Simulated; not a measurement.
# Pb2Au4, r2SCAN: a self-consistent calculation at fixed positions

Program: an electronic-structure code (development build), plane waves with its own PAW datasets. The cell is strained, with displaced atoms. It was generated, and needn't be a real material.

## Input

Lengths are in Å, energies in eV and positions fractional. Keys for the starting density, mixing and convergence are left out.

```yaml
crystal:
  lattice:
    - [-0.096424, 4.122276, 4.138748]
    - [3.939252, -0.00464, 4.046964]
    - [3.973778, 4.065018, -0.039166]
  atoms:
    - { symbol: Pb, position: [0.991035, 0.990067, 0.058894] }
    - { symbol: Pb, position: [0.245458, 0.252749, 0.262244] }
    - { symbol: Au, position: [0.610773, 0.638787, 0.628983] }
    - { symbol: Au, position: [0.12209, 0.621742, 0.58386] }
    - { symbol: Au, position: [0.624231, 0.646847, 0.103714] }
    - { symbol: Au, position: [0.694593, 0.100251, 0.597757] }
kpoints:
  mp_grid: { grid: [4, 4, 4], shift: [0.0, 0.5, 0.5] }
magnetization:
  spin_polarized: false
scf:
  occupations: { method: cold, width: 0.0614 }
  lower_state_search: "off"
hamiltonian:
  pseudopotentials: { kind: paw }
  xc: r2scan
basis:
  ecutwfc: 500
```

## Result

- Free energy: -76495.5668 eV per cell, -12749.2611 eV per atom (its zero depends on the PAW datasets)
- Energy extrapolated to zero smearing: -76495.5669 eV per cell
- Valence electrons: 104
- k-points at the start of the run: 32
- Spin: not polarised

Electrons near each atom are the smooth valence density's integral over a sphere (radii in Å: Pb 1.40, Au 1.40). The spheres may overlap, only waves up to 11 Å⁻¹ are summed, and the values aren't ionic charges.

| Atom | Electrons |
|---|---|
| Pb 1 | 11.95 |
| Pb 2 | 11.92 |
| Au 3 | 17.83 |
| Au 4 | 17.88 |
| Au 5 | 17.83 |
| Au 6 | 17.89 |

Long-wave Fourier components of the smooth valence density, as its integral over the cell times exp(-iG·r), in electrons:

| h k l | d, Å | Re | Im |
|---|---|---|---|
| 1 0 0 | 4.795 | -6.27 | 14.8 |
| 0 0 1 | 4.706 | -15.4 | 4.29 |
| 0 1 0 | 4.653 | -7.65 | 15.9 |
| 1 1 1 | 4.644 | -8.21 | -15.6 |
| 1 1 0 | 4.111 | 1.56 | 0.56 |
| 1 0 1 | 4.095 | -9.32 | -2.66 |
| 0 1 1 | 4.003 | -2.59 | -2.08 |
| 2 1 1 | 2.920 | 13.2 | -11.9 |
| 1 0 -1 | 2.915 | 12.0 | 2.68 |
| 1 -1 0 | 2.884 | 15.9 | 10.2 |
| 0 1 -1 | 2.883 | 13.7 | 3.23 |
| 1 1 2 | 2.841 | 11.0 | 0.58 |
| 1 2 1 | 2.823 | 13.2 | 0.79 |
| 2 1 0 | 2.506 | 16.5 | 27.2 |

This state isn't known to be the ground state.
